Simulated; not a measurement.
# LiC2Ni2, HSE06: a self-consistent calculation at fixed positions

Program: an electronic-structure code (development build), plane waves with its own PAW datasets. The cell is a known structure type with other elements put in, at an estimated volume. It was generated, and needn't be a real material.

## Input

Lengths are in Å, energies in eV and positions fractional. Keys for the starting density, mixing and convergence are left out.

```yaml
crystal:
  lattice:
    - [0.0, 3.38935355, 0.0]
    - [3.38935355, 0.0, 0.0]
    - [1.69467728, 1.69467728, -4.143044]
  atoms:
    - { symbol: Li, position: [0.0, 0.0, 0.0], spin: 0.0 }
    - { symbol: C, position: [0.3828, 0.3828, 0.2344], spin: 0.0 }
    - { symbol: C, position: [0.6172, 0.6172, 0.7656], spin: 0.0 }
    - { symbol: Ni, position: [0.75, 0.25, 0.5], spin: 2.0 }
    - { symbol: Ni, position: [0.25, 0.75, 0.5], spin: -2.0 }
kpoints:
  mp_grid: { grid: [6, 6, 4], shift: [0, 0, 0] }
magnetization:
  spin_polarized: true
scf:
  occupations: { method: methfessel_paxton, width: 0.0251 }
hamiltonian:
  pseudopotentials: { kind: paw }
  xc: hse06
basis:
  ecutwfc: 420
```

## Result

- Free energy: -12379.1359 eV per cell, -2475.8272 eV per atom (its zero depends on the PAW datasets)
- Energy extrapolated to zero smearing: -12379.1359 eV per cell
- Valence electrons: 47
- k-points at the start of the run: 47
- Spin: collinear
- Total spin moment of the cell: about -0.8 μB

Electrons near each atom are the smooth valence density's integral over a sphere (radii in Å: Li 1.40, C 1.06, Ni 1.38). The spheres may overlap, only waves up to 11 Å⁻¹ are summed, and the values aren't ionic charges. The spin moments are the program's own, from other spheres that don't overlap.

| Atom | Electrons | Spin moment, μB |
|---|---|---|
| Li 1 | 3.02 | 0.00 |
| C 2 | 3.63 | -0.01 |
| C 3 | 3.63 | -0.01 |
| Ni 4 | 18.50 | -0.43 |
| Ni 5 | 18.50 | -0.43 |

Long-wave Fourier components of the smooth valence density, as its integral over the cell times exp(-iG·r), in electrons:

| h k l | d, Å | Re | Im |
|---|---|---|---|
| 0 0 1 | 4.143 | -27.9 | 0.00 |
| 0 1 0 | 3.137 | -1.61 | 0.00 |
| 0 1 1 | 3.137 | -1.61 | 0.00 |
| 1 0 0 | 3.137 | -1.61 | 0.00 |
| 1 0 1 | 3.137 | -1.61 | 0.00 |
| 1 1 1 | 2.397 | -19.1 | 0.00 |
| 1 -1 0 | 2.397 | -19.1 | 0.00 |
| 0 1 2 | 2.141 | 3.16 | 0.00 |
| 1 0 2 | 2.141 | 3.16 | 0.00 |
| 0 1 -1 | 2.141 | 3.16 | 0.00 |
| 1 0 -1 | 2.141 | 3.16 | 0.00 |
| 1 1 2 | 2.075 | 23.3 | 0.00 |
| 1 1 0 | 2.075 | 23.3 | 0.00 |
| 1 -1 1 | 2.075 | 23.3 | 0.00 |

This state isn't known to be the ground state.
